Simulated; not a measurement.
# NaSrC3, PBE: a self-consistent calculation at fixed positions

Program: an electronic-structure code (development build), plane waves with its own PAW datasets. The cell is a known structure type with other elements put in, at an estimated volume. It was generated, and needn't be a real material.

## Input

Lengths are in Å, energies in eV and positions fractional. Keys for the starting density, mixing and convergence are left out.

```yaml
crystal:
  lattice:
    - [4.233054, 0.0, 0.0]
    - [0.0, 4.233054, 0.0]
    - [0.0, 0.0, 4.233054]
  atoms:
    - { symbol: Na, position: [0.0, 0.0, 0.0] }
    - { symbol: Sr, position: [0.5, 0.5, 0.5] }
    - { symbol: C, position: [0.5, 0.5, 0.0] }
    - { symbol: C, position: [0.0, 0.5, 0.5] }
    - { symbol: C, position: [0.5, 0.0, 0.5] }
kpoints:
  mp_grid: { grid: [4, 4, 4], shift: [0.5, 0.5, 0.5] }
magnetization:
  spin_polarized: false
scf:
  occupations: { method: fermi_dirac, width: 0.1402 }
  lower_state_search: "off"
hamiltonian:
  pseudopotentials: { kind: paw }
  xc: pbe
basis:
  ecutwfc: 420
```

## Result

- Free energy: -5766.4273 eV per cell, -1153.2855 eV per atom (its zero depends on the PAW datasets)
- Energy extrapolated to zero smearing: -5766.3266 eV per cell
- Valence electrons: 31
- k-points at the start of the run: 4
- Spin: not polarised

Electrons near each atom are the smooth valence density's integral over a sphere (radii in Å: Na 1.40, Sr 1.40, C 1.06). The spheres may overlap, only waves up to 11 Å⁻¹ are summed, and the values aren't ionic charges.

| Atom | Electrons |
|---|---|
| Na 1 | 8.23 |
| Sr 2 | 9.36 |
| C 3 | 3.37 |
| C 4 | 3.37 |
| C 5 | 3.37 |

Long-wave Fourier components of the smooth valence density, as its integral over the cell times exp(-iG·r), in electrons:

| h k l | d, Å | Re | Im |
|---|---|---|---|
| 0 0 1 | 4.233 | -2.16 | 0.00 |
| 0 1 0 | 4.233 | -2.16 | 0.00 |
| 1 0 0 | 4.233 | -2.16 | 0.00 |
| 0 1 1 | 2.993 | 9.08 | 0.00 |
| 0 1 -1 | 2.993 | 9.08 | 0.00 |
| 1 0 1 | 2.993 | 9.08 | 0.00 |
| 1 0 -1 | 2.993 | 9.08 | 0.00 |
| 1 1 0 | 2.993 | 9.08 | 0.00 |
| 1 -1 0 | 2.993 | 9.08 | 0.00 |
| 1 1 1 | 2.444 | 7.60 | 0.00 |
| 1 1 -1 | 2.444 | 7.60 | 0.00 |
| 1 -1 1 | 2.444 | 7.60 | 0.00 |
| 1 -1 -1 | 2.444 | 7.60 | 0.00 |
| 0 0 2 | 2.116 | 12.0 | 0.00 |

This state isn't known to be the ground state.
